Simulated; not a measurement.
# Ru4Sr2Si4, PBE: a self-consistent calculation at fixed positions

Program: an electronic-structure code (development build), plane waves with its own PAW datasets. The cell is a known structure type with other elements put in, then strained and with its atoms displaced. It was generated, and needn't be a real material.

## Input

Lengths are in Å, energies in eV and positions fractional. Keys for the starting density, mixing and convergence are left out.

```yaml
crystal:
  lattice:
    - [-0.005539, 5.140337, 3.386718]
    - [-0.001699, -5.007886, 3.178852]
    - [5.87044, -0.068406, -3.289234]
  atoms:
    - { symbol: Ru, position: [0.36059, 0.395257, 0.7521] }
    - { symbol: Ru, position: [0.62807, 0.616918, 0.271272] }
    - { symbol: Ru, position: [0.366384, 0.87279, 0.76726] }
    - { symbol: Ru, position: [0.167806, 0.677169, 0.304488] }
    - { symbol: Sr, position: [0.033164, 0.018179, 5.9e-05] }
    - { symbol: Sr, position: [0.749465, 0.256468, 0.496096] }
    - { symbol: Si, position: [0.343066, 0.696608, 0.993873] }
    - { symbol: Si, position: [0.664391, 0.375055, 0.982304] }
    - { symbol: Si, position: [0.392963, 0.532538, 0.481138] }
    - { symbol: Si, position: [0.056881, 0.928783, 0.49078] }
kpoints:
  mp_grid: { grid: [4, 4, 3], shift: [0.0, 0.0, 0.0] }
magnetization:
  spin_polarized: false
scf:
  occupations: { method: fermi_dirac, width: 0.047 }
  lower_state_search: "off"
hamiltonian:
  pseudopotentials: { kind: paw }
  xc: pbe
basis:
  ecutwfc: 420
```

## Result

- Free energy: -33149.8268 eV per cell, -3314.9827 eV per atom (its zero depends on the PAW datasets)
- Energy extrapolated to zero smearing: -33149.8193 eV per cell
- Valence electrons: 100
- k-points at the start of the run: 26
- Spin: not polarised

Electrons near each atom are the smooth valence density's integral over a sphere (radii in Å: Ru 1.40, Sr 1.40, Si 1.40). The spheres may overlap, only waves up to 11 Å⁻¹ are summed, and the values aren't ionic charges.

| Atom | Electrons |
|---|---|
| Ru 1 | 15.83 |
| Ru 2 | 15.58 |
| Ru 3 | 15.54 |
| Ru 4 | 15.53 |
| Sr 5 | 8.04 |
| Sr 6 | 8.05 |
| Si 7 | 4.38 |
| Si 8 | 3.98 |
| Si 9 | 4.28 |
| Si 10 | 4.16 |

Long-wave Fourier components of the smooth valence density, as its integral over the cell times exp(-iG·r), in electrons:

| h k l | d, Å | Re | Im |
|---|---|---|---|
| 0 0 1 | 5.867 | -4.87 | 0.58 |
| 1 -1 0 | 5.071 | 0.88 | -0.72 |
| 1 0 -1 | 5.069 | -16.6 | 9.72 |
| 1 0 0 | 5.060 | -15.4 | -18.9 |
| 0 1 -1 | 4.915 | -9.49 | -12.8 |
| 0 1 0 | 4.910 | -12.9 | 16.4 |
| 1 -1 -1 | 3.838 | 12.3 | 0.50 |
| 1 -1 1 | 3.835 | 5.67 | -1.22 |
| 1 1 -1 | 3.281 | 0.04 | -0.51 |
| 1 0 -2 | 3.213 | 14.5 | 18.6 |
| 1 0 1 | 3.206 | 16.1 | -14.9 |
| 0 1 -2 | 3.172 | 24.2 | -15.0 |
| 0 1 1 | 3.167 | 21.4 | 11.2 |
| 2 -1 -1 | 2.959 | -6.82 | -10.2 |

This state isn't known to be the ground state.
